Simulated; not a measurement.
# In2H4Dy4, PBE: a self-consistent calculation at fixed positions

Program: an electronic-structure code (development build), plane waves with its own PAW datasets. The cell is a known structure type with other elements put in, at an estimated volume. It was generated, and needn't be a real material.

## Input

Lengths are in Å, energies in eV and positions fractional. Keys for the starting density, mixing and convergence are left out.

```yaml
crystal:
  lattice:
    - [6.98294714, 0.0, 0.0]
    - [0.0, 6.98294714, 0.0]
    - [0.0, 0.0, 4.03002797]
  atoms:
    - { symbol: In, position: [0.0, 0.0, 0.0], spin: 0.0 }
    - { symbol: In, position: [0.5, 0.5, 0.0], spin: 0.0 }
    - { symbol: H, position: [0.38147, 0.88147, 0.0], spin: 0.0 }
    - { symbol: H, position: [0.11853, 0.38147, 0.0], spin: 0.0 }
    - { symbol: H, position: [0.61853, 0.11853, 0.0], spin: 0.0 }
    - { symbol: H, position: [0.88147, 0.61853, 0.0], spin: 0.0 }
    - { symbol: Dy, position: [0.17917, 0.67917, 0.5], spin: 5.0 }
    - { symbol: Dy, position: [0.32083, 0.17917, 0.5], spin: -5.0 }
    - { symbol: Dy, position: [0.82083, 0.32083, 0.5], spin: 5.0 }
    - { symbol: Dy, position: [0.67917, 0.82083, 0.5], spin: -5.0 }
kpoints:
  mp_grid: { grid: [3, 3, 5], shift: [0.0, 0.0, 0.0] }
magnetization:
  spin_polarized: true
scf:
  occupations: { method: fermi_dirac }
hamiltonian:
  pseudopotentials: { kind: paw }
  xc: pbe
basis:
  ecutwfc: 420
```

## Result

- Free energy: -53681.0691 eV per cell, -5368.1069 eV per atom (its zero depends on the PAW datasets)
- Energy extrapolated to zero smearing: -53680.7638 eV per cell
- Valence electrons: 110
- k-points at the start of the run: 12
- Spin: collinear
- Total spin moment of the cell: about 0.0 μB

Electrons near each atom are the smooth valence density's integral over a sphere (radii in Å: In 1.40, H 0.66, Dy 1.40). The spheres may overlap, only waves up to 11 Å⁻¹ are summed, and the values aren't ionic charges. The spin moments are the program's own, from other spheres that don't overlap.

| Atom | Electrons | Spin moment, μB |
|---|---|---|
| In 1 | 11.55 | 0.00 |
| In 2 | 11.55 | 0.00 |
| H 3 | 0.54 | 0.00 |
| H 4 | 0.54 | 0.00 |
| H 5 | 0.54 | 0.00 |
| H 6 | 0.54 | 0.00 |
| Dy 7 | 17.79 | 4.56 |
| Dy 8 | 17.79 | -4.56 |
| Dy 9 | 17.79 | 4.56 |
| Dy 10 | 17.79 | -4.56 |

Long-wave Fourier components of the smooth valence density, as its integral over the cell times exp(-iG·r), in electrons:

| h k l | d, Å | Re | Im |
|---|---|---|---|
| 1 1 0 | 4.938 | 6.88 | 0.00 |
| 1 -1 0 | 4.938 | 6.88 | 0.00 |
| 0 0 1 | 4.030 | -38.0 | 0.00 |
| 0 2 0 | 3.491 | -17.4 | 0.00 |
| 2 0 0 | 3.491 | -17.4 | 0.00 |
| 1 2 0 | 3.123 | -34.3 | 0.00 |
| 1 -2 0 | 3.123 | 34.3 | 0.00 |
| 2 1 0 | 3.123 | 34.3 | 0.00 |
| 2 -1 0 | 3.123 | -34.3 | 0.00 |
| 1 1 1 | 3.122 | 23.6 | 0.00 |
| 1 1 -1 | 3.122 | 23.6 | 0.00 |
| 1 -1 1 | 3.122 | 23.6 | 0.00 |
| 1 -1 -1 | 3.122 | 23.6 | 0.00 |
| 0 2 1 | 2.639 | 42.2 | 0.00 |

This state isn't known to be the ground state. An open f shell has many self-consistent states, and a run often ends in a higher one.
